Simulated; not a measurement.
# NaCrS2, a composed functional: a self-consistent calculation at fixed positions

Program: an electronic-structure code (development build), plane waves with its own PAW datasets. The cell is strained, with displaced atoms. It was generated, and needn't be a real material.

## Input

Lengths are in Å, energies in eV and positions fractional. Keys for the starting density, mixing and convergence are left out.

```yaml
crystal:
  lattice:
    - [1.905466, 3.136755, -0.006204]
    - [-1.773943, 3.06082, -0.002208]
    - [-0.051147, -2.074733, 6.58117]
  atoms:
    - { symbol: Na, position: [0.501488, 0.501441, 0.482621] }
    - { symbol: Cr, position: [0.035252, 0.055906, 0.037064], spin: 3.0 }
    - { symbol: S, position: [0.187705, 0.316575, 0.780525] }
    - { symbol: S, position: [0.691507, 0.742989, 0.202668] }
kpoints:
  mp_grid: { grid: [3, 4, 2], shift: [0, 0, 0] }
magnetization:
  spin_polarized: true
scf:
  occupations: { method: fermi_dirac }
hamiltonian:
  pseudopotentials: { kind: paw }
  xc: { exchange: pbe, correlation: pbe, exx: { coeff: 0.088 } }
basis:
  ecutwfc: 420
```

## Result

The hybrid ran on the mesh above. Its free energy and density were then corrected to a 6×6×3 mesh, by adding the change that a PBE run showed between the two meshes.

- Free energy: -6671.7231 eV per cell, -1667.9308 eV per atom (its zero depends on the PAW datasets)
- Valence electrons: 35
- k-points at the start of the run: 14
- Spin: collinear
- Total spin moment of the cell: about 3.0 μB

Electrons near each atom are the smooth valence density's integral over a sphere (radii in Å: Na 1.40, Cr 1.40, S 1.32). The spheres may overlap, only waves up to 11 Å⁻¹ are summed, and the values aren't ionic charges. The spin moments are the program's own, from other spheres that don't overlap.

| Atom | Electrons | Spin moment, μB |
|---|---|---|
| Na 1 | 8.34 | 0.00 |
| Cr 2 | 13.25 | 2.68 |
| S 3 | 5.27 | -0.10 |
| S 4 | 5.55 | -0.04 |

Long-wave Fourier components of the smooth valence density, as the integral over the cell of the density times exp(-iG·r), in electrons:

| h k l | d, Å | Re | Im |
|---|---|---|---|
| 0 0 1 | 6.578 | 6.58 | -3.59 |
| 0 0 2 | 3.289 | 10.1 | -3.50 |
| 1 0 0 | 3.178 | 2.64 | -1.98 |
| 0 1 0 | 3.068 | 0.91 | -2.92 |
| 1 0 -1 | 3.065 | 11.1 | -2.45 |
| 1 1 -1 | 3.061 | 2.08 | -2.33 |
| 0 1 -1 | 2.962 | 10.7 | -0.63 |
| 1 1 0 | 2.952 | 9.37 | -6.15 |
| 1 0 1 | 2.693 | 17.9 | -1.48 |
| 0 1 1 | 2.629 | 16.9 | -4.54 |
| 1 1 -2 | 2.626 | 18.4 | -2.04 |
| 1 0 -2 | 2.500 | 0.34 | 2.83 |
| 0 1 -2 | 2.440 | 1.26 | 2.51 |
| 1 1 1 | 2.433 | -1.98 | -6.71 |

This state isn't known to be the ground state. The atoms' spin moments are those before the correction to the finer mesh. A hybrid can settle in a wrong state on a partly filled d or f shell, so these values are doubtful.
